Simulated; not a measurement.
# Na3SO4F, PBE: a self-consistent calculation at fixed positions

Program: an electronic-structure code (development build), plane waves with its own PAW datasets. The cell is a slab in vacuum. It was generated, and needn't be a real material.

## Input

Lengths are in Å, energies in eV and positions fractional. Keys for the starting density, mixing and convergence are left out.

```yaml
crystal:
  lattice:
    - [4.739599, 0.0, 0.0]
    - [-0.191951, -4.590011, 0.0]
    - [0.0, 0.0, 18.40471165]
  atoms:
    - { symbol: Na, position: [0.50106, 0.484684, 0.41693612] }
    - { symbol: Na, position: [0.475326, 0.995037, 0.54187949] }
    - { symbol: Na, position: [0.966261, 0.481678, 0.54156705] }
    - { symbol: S, position: [0.490747, 0.456698, 0.54061473] }
    - { symbol: O, position: [0.305991, 0.291644, 0.48963819] }
    - { symbol: O, position: [0.646387, 0.643368, 0.49944235] }
    - { symbol: O, position: [0.631558, 0.294942, 0.58727575] }
    - { symbol: O, position: [0.29143, 0.628463, 0.5848679] }
    - { symbol: F, position: [0.002732, 0.019247, 0.41272425] }
kpoints:
  mp_grid: { grid: [4, 4, 1], shift: [0.5, 0.5, 0.0] }
magnetization:
  spin_polarized: false
scf:
  occupations: { method: fermi_dirac }
hamiltonian:
  pseudopotentials: { kind: paw }
  xc: pbe
basis:
  ecutwfc: 420
efield:
  axis: 3
  dipole_correction: true
```

## Result

- Free energy: -8432.5730 eV per cell, -936.9526 eV per atom (its zero depends on the PAW datasets)
- Energy extrapolated to zero smearing: -8432.5730 eV per cell
- Valence electrons: 64
- k-points at the start of the run: 8
- Spin: not polarised

Electrons near each atom are the smooth valence density's integral over a sphere (radii in Å: Na 1.40, S 1.32, O 0.95, F 0.96). The spheres may overlap, only waves up to 11 Å⁻¹ are summed, and the values aren't ionic charges.

| Atom | Electrons |
|---|---|
| Na 1 | 9.36 |
| Na 2 | 10.20 |
| Na 3 | 9.80 |
| S 4 | 12.14 |
| O 5 | 6.10 |
| O 6 | 6.32 |
| O 7 | 6.29 |
| O 8 | 6.04 |
| F 9 | 6.62 |

Long-wave Fourier components of the smooth valence density, as its integral over the cell times exp(-iG·r), in electrons:

| h k l | d, Å | Re | Im |
|---|---|---|---|
| 0 0 1 | 18.405 | -58.6 | 3.70 |
| 0 0 2 | 9.202 | 44.1 | -7.07 |
| 0 0 3 | 6.135 | -24.9 | 9.88 |
| 1 0 0 | 4.736 | -15.2 | -2.03 |
| 0 0 4 | 4.601 | 6.67 | -12.0 |
| 0 1 0 | 4.590 | -14.6 | -5.43 |
| 1 0 1 | 4.586 | 14.4 | -1.45 |
| 1 0 -1 | 4.586 | 13.9 | 5.11 |
| 0 1 1 | 4.454 | 13.6 | 1.64 |
| 0 1 -1 | 4.454 | 13.6 | 8.13 |
| 1 0 2 | 4.211 | -11.6 | 4.08 |
| 1 0 -2 | 4.211 | -11.0 | -6.68 |
| 0 1 2 | 4.107 | -10.7 | 1.90 |
| 0 1 -2 | 4.107 | -10.8 | -8.77 |

This state isn't known to be the ground state.
